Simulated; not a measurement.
# SmCuB3, PBE: a self-consistent calculation at fixed positions

Program: an electronic-structure code (development build), plane waves with its own PAW datasets. The cell is a known structure type with other elements put in, then strained and with its atoms displaced. It was generated, and needn't be a real material.

## Input

Lengths are in Å, energies in eV and positions fractional. Keys for the starting density, mixing and convergence are left out.

```yaml
crystal:
  lattice:
    - [-0.071518, 3.641896, -0.010916]
    - [3.557336, -0.071518, 0.013911]
    - [1.725191, 1.799093, -4.528501]
  atoms:
    - { symbol: Sm, position: [0.159838, 0.148004, 0.694644] }
    - { symbol: Cu, position: [0.520325, 0.523962, 0.967026] }
    - { symbol: B, position: [0.884872, 0.405121, 0.204542] }
    - { symbol: B, position: [0.400141, 0.905846, 0.196821] }
    - { symbol: B, position: [0.725095, 0.733713, 0.515122] }
kpoints:
  mp_grid: { grid: [5, 5, 4], shift: [0.5, 0.0, 0.0] }
magnetization:
  spin_polarized: false
scf:
  occupations: { method: fermi_dirac }
  lower_state_search: "off"
hamiltonian:
  pseudopotentials: { kind: paw }
  xc: pbe
basis:
  ecutwfc: 420
```

## Result

- Free energy: -15331.6861 eV per cell, -3066.3372 eV per atom (its zero depends on the PAW datasets)
- Energy extrapolated to zero smearing: -15331.3467 eV per cell
- Valence electrons: 44
- k-points at the start of the run: 51
- Spin: not polarised

Electrons near each atom are the smooth valence density's integral over a sphere (radii in Å: Sm 1.40, Cu 1.40, B 1.15). The spheres may overlap, only waves up to 11 Å⁻¹ are summed, and the values aren't ionic charges.

| Atom | Electrons |
|---|---|
| Sm 1 | 13.88 |
| Cu 2 | 19.45 |
| B 3 | 2.56 |
| B 4 | 2.58 |
| B 5 | 2.64 |

Long-wave Fourier components of the smooth valence density, as its integral over the cell times exp(-iG·r), in electrons:

| h k l | d, Å | Re | Im |
|---|---|---|---|
| 0 0 1 | 4.530 | 11.5 | 10.8 |
| 1 0 1 | 3.384 | -9.22 | 4.90 |
| 1 0 0 | 3.370 | -10.4 | -4.49 |
| 0 1 0 | 3.318 | -9.51 | -3.79 |
| 0 1 1 | 3.301 | -9.89 | 5.55 |
| 1 -1 0 | 2.595 | 19.8 | -0.36 |
| 1 1 1 | 2.494 | 19.1 | -0.91 |
| 1 0 2 | 2.331 | -18.1 | -0.83 |
| 1 0 -1 | 2.317 | -17.9 | 1.98 |
| 0 1 -1 | 2.310 | -17.5 | 1.84 |
| 0 1 2 | 2.293 | -17.9 | -1.08 |
| 0 0 2 | 2.265 | 6.35 | 0.05 |
| 1 -1 1 | 2.261 | 9.11 | 10.0 |
| 1 -1 -1 | 2.243 | 8.62 | -9.18 |

This state isn't known to be the ground state.
